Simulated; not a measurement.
# Os2S4K4, r2SCAN: a self-consistent calculation at fixed positions

Program: an electronic-structure code (development build), plane waves with its own PAW datasets. The cell is a known structure type with other elements put in, then strained and with its atoms displaced. It was generated, and needn't be a real material.

## Input

Lengths are in Å, energies in eV and positions fractional. Keys for the starting density, mixing and convergence are left out.

```yaml
crystal:
  lattice:
    - [-0.094102, -0.083322, 6.343869]
    - [6.985418, 0.21845, -0.10557]
    - [3.738861, 6.427227, -3.309916]
  atoms:
    - { symbol: Os, position: [0.254439, 0.994505, 0.014932] }
    - { symbol: Os, position: [0.749892, 0.992933, 0.995946] }
    - { symbol: S, position: [0.896519, 0.305602, 0.794485] }
    - { symbol: S, position: [0.109687, 0.694603, 0.206208] }
    - { symbol: S, position: [0.619792, 0.092983, 0.212339] }
    - { symbol: S, position: [0.398575, 0.903446, 0.790597] }
    - { symbol: K, position: [0.157598, 0.197996, 0.300835] }
    - { symbol: K, position: [0.855182, 0.80782, 0.708779] }
    - { symbol: K, position: [0.349737, 0.491788, 0.700492] }
    - { symbol: K, position: [0.644277, 0.504234, 0.302585] }
kpoints:
  mp_grid: { grid: [3, 3, 3], shift: [0.5, 0.5, 0.5] }
magnetization:
  spin_polarized: false
scf:
  occupations: { method: fermi_dirac }
  lower_state_search: "off"
hamiltonian:
  pseudopotentials: { kind: paw }
  xc: r2scan
basis:
  ecutwfc: 500
```

## Result

- Free energy: -32592.6418 eV per cell, -3259.2642 eV per atom (its zero depends on the PAW datasets)
- Energy extrapolated to zero smearing: -32592.5680 eV per cell
- Valence electrons: 92
- k-points at the start of the run: 14
- Spin: not polarised

Electrons near each atom are the smooth valence density's integral over a sphere (radii in Å: Os 1.40, S 1.32, K 1.40). The spheres may overlap, only waves up to 11 Å⁻¹ are summed, and the values aren't ionic charges.

| Atom | Electrons |
|---|---|
| Os 1 | 14.64 |
| Os 2 | 14.65 |
| S 3 | 5.36 |
| S 4 | 5.43 |
| S 5 | 5.28 |
| S 6 | 5.30 |
| K 7 | 7.85 |
| K 8 | 7.85 |
| K 9 | 7.85 |
| K 10 | 7.85 |

Long-wave Fourier components of the smooth valence density, as its integral over the cell times exp(-iG·r), in electrons:

| h k l | d, Å | Re | Im |
|---|---|---|---|
| 0 0 1 | 6.266 | 24.0 | -0.79 |
| 0 1 1 | 6.261 | 22.7 | 0.85 |
| 0 1 0 | 5.938 | 22.4 | 0.90 |
| 1 0 -1 | 5.716 | 1.91 | -0.08 |
| 1 0 0 | 5.601 | -0.55 | -0.20 |
| 1 -1 -1 | 4.759 | 0.66 | 0.18 |
| 1 1 0 | 4.625 | -0.14 | 0.69 |
| 1 -1 -2 | 3.908 | -3.59 | -1.01 |
| 1 1 1 | 3.763 | -7.17 | -0.09 |
| 0 1 2 | 3.686 | 31.5 | -0.87 |
| 1 -1 0 | 3.682 | 5.60 | 0.40 |
| 1 1 -1 | 3.681 | 6.29 | 0.37 |
| 1 0 -2 | 3.529 | 2.77 | 0.25 |
| 0 1 -1 | 3.489 | 30.9 | 1.80 |

This state isn't known to be the ground state.
